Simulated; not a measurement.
# As6VHf, r2SCAN: a self-consistent calculation at fixed positions

Program: an electronic-structure code (development build), plane waves with its own PAW datasets. The cell is a known structure type with other elements put in, at an estimated volume. It was generated, and needn't be a real material.

## Input

Lengths are in Å, energies in eV and positions fractional. Keys for the starting density, mixing and convergence are left out.

```yaml
crystal:
  lattice:
    - [0.0, 4.694916, 4.694916]
    - [4.694916, 0.0, 4.694916]
    - [4.694916, 4.694916, 0.0]
  atoms:
    - { symbol: As, position: [0.24491, 0.24491, 0.75509] }
    - { symbol: As, position: [0.75509, 0.75509, 0.24491] }
    - { symbol: As, position: [0.75509, 0.24491, 0.24491] }
    - { symbol: As, position: [0.24491, 0.75509, 0.75509] }
    - { symbol: As, position: [0.24491, 0.75509, 0.24491] }
    - { symbol: As, position: [0.75509, 0.24491, 0.75509] }
    - { symbol: V, position: [0.5, 0.5, 0.5] }
    - { symbol: Hf, position: [0.0, 0.0, 0.0] }
kpoints:
  mp_grid: { grid: [4, 4, 4], shift: [0.0, 0.0, 0.0] }
magnetization:
  spin_polarized: false
scf:
  occupations: { method: fermi_dirac, width: 0.0134 }
  lower_state_search: "off"
hamiltonian:
  pseudopotentials: { kind: paw }
  xc: r2scan
basis:
  ecutwfc: 500
```

## Result

- Free energy: -47832.5900 eV per cell, -5979.0738 eV per atom (its zero depends on the PAW datasets)
- Energy extrapolated to zero smearing: -47832.5844 eV per cell
- Valence electrons: 129
- k-points at the start of the run: 8
- Spin: not polarised

Electrons near each atom are the smooth valence density's integral over a sphere (radii in Å: As 1.40, V 1.40, Hf 1.40). The spheres may overlap, only waves up to 11 Å⁻¹ are summed, and the values aren't ionic charges.

| Atom | Electrons |
|---|---|
| As 1 | 14.11 |
| As 2 | 14.11 |
| As 3 | 14.11 |
| As 4 | 14.11 |
| As 5 | 14.11 |
| As 6 | 14.11 |
| V 7 | 12.64 |
| Hf 8 | 25.32 |

Long-wave Fourier components of the smooth valence density, as its integral over the cell times exp(-iG·r), in electrons:

| h k l | d, Å | Re | Im |
|---|---|---|---|
| 0 0 1 | 5.421 | 14.0 | 0.00 |
| 0 1 0 | 5.421 | 14.0 | 0.00 |
| 1 0 0 | 5.421 | 14.0 | 0.00 |
| 1 1 1 | 5.421 | 14.0 | 0.00 |
| 0 1 1 | 4.695 | 57.3 | 0.00 |
| 1 0 1 | 4.695 | 57.3 | 0.00 |
| 1 1 0 | 4.695 | 57.3 | 0.00 |
| 0 1 -1 | 3.320 | 6.51 | 0.00 |
| 1 0 -1 | 3.320 | 6.51 | 0.00 |
| 1 1 2 | 3.320 | 6.51 | 0.00 |
| 1 -1 0 | 3.320 | 6.51 | 0.00 |
| 1 2 1 | 3.320 | 6.51 | 0.00 |
| 2 1 1 | 3.320 | 6.51 | 0.00 |
| 0 1 2 | 2.831 | 8.26 | 0.00 |

This state isn't known to be the ground state.
